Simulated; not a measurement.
# Pd4Sr2Si4, PBEsol with spin-orbit coupling: a self-consistent calculation at fixed positions

Program: an electronic-structure code (development build), plane waves with its own PAW datasets. The cell is a known structure type with other elements put in, at an estimated volume. It was generated, and needn't be a real material.

## Input

Lengths are in Å, energies in eV and positions fractional. Keys for the starting density, mixing and convergence are left out.

```yaml
crystal:
  lattice:
    - [0.0, 5.206124, 3.317318]
    - [0.0, -5.206124, 3.317318]
    - [5.911241, 0.0, -3.317318]
  atoms:
    - { symbol: Pd, position: [0.3699, 0.3699, 0.7398] }
    - { symbol: Pd, position: [0.6301, 0.6301, 0.2602] }
    - { symbol: Pd, position: [0.3801, 0.8801, 0.7602] }
    - { symbol: Pd, position: [0.1199, 0.6199, 0.2398] }
    - { symbol: Sr, position: [0.0, 0.0, 0.0] }
    - { symbol: Sr, position: [0.75, 0.25, 0.5] }
    - { symbol: Si, position: [0.328, 0.672, 0.0] }
    - { symbol: Si, position: [0.672, 0.328, 0.0] }
    - { symbol: Si, position: [0.422, 0.578, 0.5] }
    - { symbol: Si, position: [0.078, 0.922, 0.5] }
kpoints:
  mp_grid: { grid: [4, 4, 3], shift: [0.5, 0.5, 0.5] }
magnetization:
  noncollinear: true
  spin_orbit: true
scf:
  occupations: { method: fermi_dirac }
hamiltonian:
  pseudopotentials: { kind: paw_fr }
  xc: pbesol
basis:
  ecutwfc: 420
```

## Result

- Free energy: -37112.8816 eV per cell, -3711.2882 eV per atom (its zero depends on the PAW datasets)
- Energy extrapolated to zero smearing: -37112.7968 eV per cell
- Valence electrons: 108
- k-points at the start of the run: 16
- Spin: spinor wavefunctions, with every site's spin moment under 0.01 μB

Electrons near each atom are the smooth valence density's integral over a sphere (radii in Å: Pd 1.40, Sr 1.40, Si 1.40). The spheres may overlap, only waves up to 11 Å⁻¹ are summed, and the values aren't ionic charges.

| Atom | Electrons |
|---|---|
| Pd 1 | 17.66 |
| Pd 2 | 17.66 |
| Pd 3 | 17.66 |
| Pd 4 | 17.66 |
| Sr 5 | 8.01 |
| Sr 6 | 8.01 |
| Si 7 | 3.70 |
| Si 8 | 3.71 |
| Si 9 | 3.70 |
| Si 10 | 3.71 |

Long-wave Fourier components of the smooth valence density, as the integral over the cell of the density times exp(-iG·r), in electrons:

| h k l | d, Å | Re | Im |
|---|---|---|---|
| 0 1 0 | 5.058 | -16.1 | 16.1 |
| 0 1 -1 | 5.058 | -16.1 | -16.1 |
| 1 0 0 | 5.058 | -16.1 | -16.1 |
| 1 0 -1 | 5.058 | -16.1 | 16.1 |
| 1 -1 1 | 3.907 | 4.21 | 0.00 |
| 1 -1 -1 | 3.907 | 4.21 | 0.00 |
| 0 1 1 | 3.222 | 22.8 | 22.8 |
| 0 1 -2 | 3.222 | 22.8 | -22.8 |
| 1 0 1 | 3.222 | 22.8 | -22.8 |
| 1 0 -2 | 3.222 | 22.8 | 22.8 |
| 1 -2 0 | 2.976 | -9.25 | 9.25 |
| 1 -2 1 | 2.976 | -9.25 | -9.25 |
| 2 -1 0 | 2.976 | -9.25 | 9.25 |
| 2 -1 -1 | 2.976 | -9.25 | -9.25 |

This state isn't known to be the ground state.
